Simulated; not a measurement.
# Be3F6, a composed functional: a self-consistent calculation at fixed positions

Program: an electronic-structure code (development build), plane waves with its own PAW datasets. The cell is strained, with displaced atoms. It was generated, and needn't be a real material.

## Input

Lengths are in Å, energies in eV and positions fractional. Keys for the starting density, mixing and convergence are left out.

```yaml
crystal:
  lattice:
    - [2.512355, 4.274932, 0.049939]
    - [-2.378246, 4.197504, 0.004735]
    - [0.049632, 0.034659, 5.452479]
  atoms:
    - { symbol: Be, position: [0.503533, 0.502189, 0.989365] }
    - { symbol: Be, position: [0.527574, 0.989486, 0.321476] }
    - { symbol: Be, position: [0.983185, 0.489127, 0.644038] }
    - { symbol: F, position: [0.188903, 0.212716, 0.501091] }
    - { symbol: F, position: [0.805488, 0.409109, 0.830976] }
    - { symbol: F, position: [0.590296, 0.175547, 0.18] }
    - { symbol: F, position: [0.790265, 0.794226, 0.49903] }
    - { symbol: F, position: [0.189346, 0.600167, 0.85188] }
    - { symbol: F, position: [0.417052, 0.804218, 0.180668] }
kpoints:
  mp_grid: { grid: [4, 4, 4], shift: [0.0, 0.0, 0.0] }
magnetization:
  spin_polarized: false
scf:
  occupations: { method: tetrahedron }
  lower_state_search: "off"
hamiltonian:
  pseudopotentials: { kind: paw }
  xc: { exchange: { pbe: 0.8, slater: 0.2 }, correlation: lyp }
basis:
  ecutwfc: 420
```

## Result

- Free energy: -5113.0670 eV per cell, -568.1186 eV per atom (its zero depends on the PAW datasets)
- Valence electrons: 48
- k-points at the start of the run: 36
- Spin: not polarised

Electrons near each atom are the smooth valence density's integral over a sphere (radii in Å: Be 1.31, F 0.96). The spheres may overlap, only waves up to 11 Å⁻¹ are summed, and the values aren't ionic charges.

| Atom | Electrons |
|---|---|
| Be 1 | 4.18 |
| Be 2 | 7.01 |
| Be 3 | 6.04 |
| F 4 | 6.81 |
| F 5 | 6.81 |
| F 6 | 6.85 |
| F 7 | 6.82 |
| F 8 | 6.74 |
| F 9 | 6.81 |

Long-wave Fourier components of the smooth valence density, as its integral over the cell times exp(-iG·r), in electrons:

| h k l | d, Å | Re | Im |
|---|---|---|---|
| 0 0 1 | 5.452 | -0.53 | -0.95 |
| 1 0 0 | 4.293 | -3.09 | 0.76 |
| 1 1 0 | 4.234 | -6.67 | -0.50 |
| 0 1 0 | 4.177 | -2.95 | 0.57 |
| 1 0 1 | 3.409 | -6.36 | 12.7 |
| 1 1 1 | 3.364 | 13.6 | 2.05 |
| 1 0 -1 | 3.337 | -6.08 | -14.1 |
| 0 1 -1 | 3.331 | -6.96 | 13.8 |
| 1 1 -1 | 3.324 | 12.2 | 0.17 |
| 0 1 1 | 3.301 | -6.11 | -12.3 |
| 0 0 2 | 2.726 | -0.50 | 1.38 |
| 2 1 0 | 2.479 | -4.18 | -1.09 |
| 1 -1 0 | 2.444 | -6.32 | 1.27 |
| 1 2 0 | 2.412 | -5.08 | 1.26 |

This state isn't known to be the ground state.
